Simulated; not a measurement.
# Si2GeFeSe4, PBE with spin-orbit coupling: a self-consistent calculation at fixed positions

Program: an electronic-structure code (development build), plane waves with its own PAW datasets. The cell is a known structure type with other elements put in, at an estimated volume. It was generated, and needn't be a real material.

## Input

Lengths are in Å, energies in eV and positions fractional. Keys for the starting density, mixing and convergence are left out.

```yaml
crystal:
  lattice:
    - [0.0, 5.65386374, 0.0]
    - [5.65386374, 0.0, 0.0]
    - [2.82693187, 2.82693187, -5.56559528]
  atoms:
    - { symbol: Si, position: [0.25, 0.75, 0.5] }
    - { symbol: Si, position: [0.75, 0.25, 0.5] }
    - { symbol: Ge, position: [0.5, 0.5, 0.0] }
    - { symbol: Fe, position: [0.0, 0.0, 0.0], spin: 4, spin_axis: [0.0, 1.0, 0.0] }
    - { symbol: Se, position: [0.3794, 0.3794, 0.7526] }
    - { symbol: Se, position: [0.6206, 0.132, 0.2474] }
    - { symbol: Se, position: [0.868, 0.868, 0.7526] }
    - { symbol: Se, position: [0.132, 0.6206, 0.2474] }
kpoints:
  mp_grid: { grid: [4, 4, 3], shift: [0.0, 0.0, 0.0] }
magnetization:
  noncollinear: true
  spin_orbit: true
scf:
  occupations: { method: fermi_dirac }
hamiltonian:
  pseudopotentials: { kind: paw_fr }
  xc: pbe
basis:
  ecutwfc: 420
```

## Result

- Free energy: -31921.3252 eV per cell, -3990.1657 eV per atom (its zero depends on the PAW datasets)
- Energy extrapolated to zero smearing: -31921.2276 eV per cell
- Valence electrons: 102
- k-points at the start of the run: 48
- Spin: spinor wavefunctions
- Total spin moment of the cell: about (0.0, 2.8, 0.0) μB

Electrons near each atom are the smooth valence density's integral over a sphere (radii in Å: Si 1.40, Ge 1.40, Fe 1.40, Se 1.40). The spheres may overlap, only waves up to 11 Å⁻¹ are summed, and the values aren't ionic charges. The spin moments are the program's own, under a smooth weight round each atom that overlaps its neighbours', so an atom can show some of a neighbour's spin and they needn't add up to the total.

| Atom | Electrons | Spin moment (x, y, z), μB |
|---|---|---|
| Si 1 | 3.26 | 0.00, 0.01, 0.00 |
| Si 2 | 3.26 | 0.00, 0.01, 0.00 |
| Ge 3 | 13.13 | 0.00, 0.02, 0.00 |
| Fe 4 | 15.40 | 0.00, 2.47, 0.00 |
| Se 5 | 15.17 | 0.00, 0.03, 0.00 |
| Se 6 | 15.17 | 0.00, 0.03, 0.00 |
| Se 7 | 15.17 | 0.00, 0.03, 0.00 |
| Se 8 | 15.17 | 0.00, 0.03, 0.00 |

Long-wave Fourier components of the smooth valence density, as its integral over the cell times exp(-iG·r), in electrons:

| h k l | d, Å | Re | Im |
|---|---|---|---|
| 0 0 1 | 5.566 | 22.1 | 0.00 |
| 0 1 0 | 5.041 | 0.69 | 0.00 |
| 0 1 1 | 5.041 | 0.70 | 0.00 |
| 1 0 0 | 5.041 | 0.69 | 0.00 |
| 1 0 1 | 5.041 | 0.70 | 0.00 |
| 1 1 1 | 3.998 | 20.4 | 0.00 |
| 1 -1 0 | 3.998 | 20.4 | 0.00 |
| 1 1 0 | 3.247 | 24.4 | 45.5 |
| 1 1 2 | 3.247 | 24.4 | -45.5 |
| 1 -1 1 | 3.247 | 24.4 | 45.5 |
| 1 -1 -1 | 3.247 | 24.4 | -45.5 |
| 0 1 2 | 3.102 | 2.94 | 0.00 |
| 0 1 -1 | 3.102 | 2.94 | 0.00 |
| 1 0 2 | 3.102 | 2.94 | 0.00 |

This state isn't known to be the ground state.
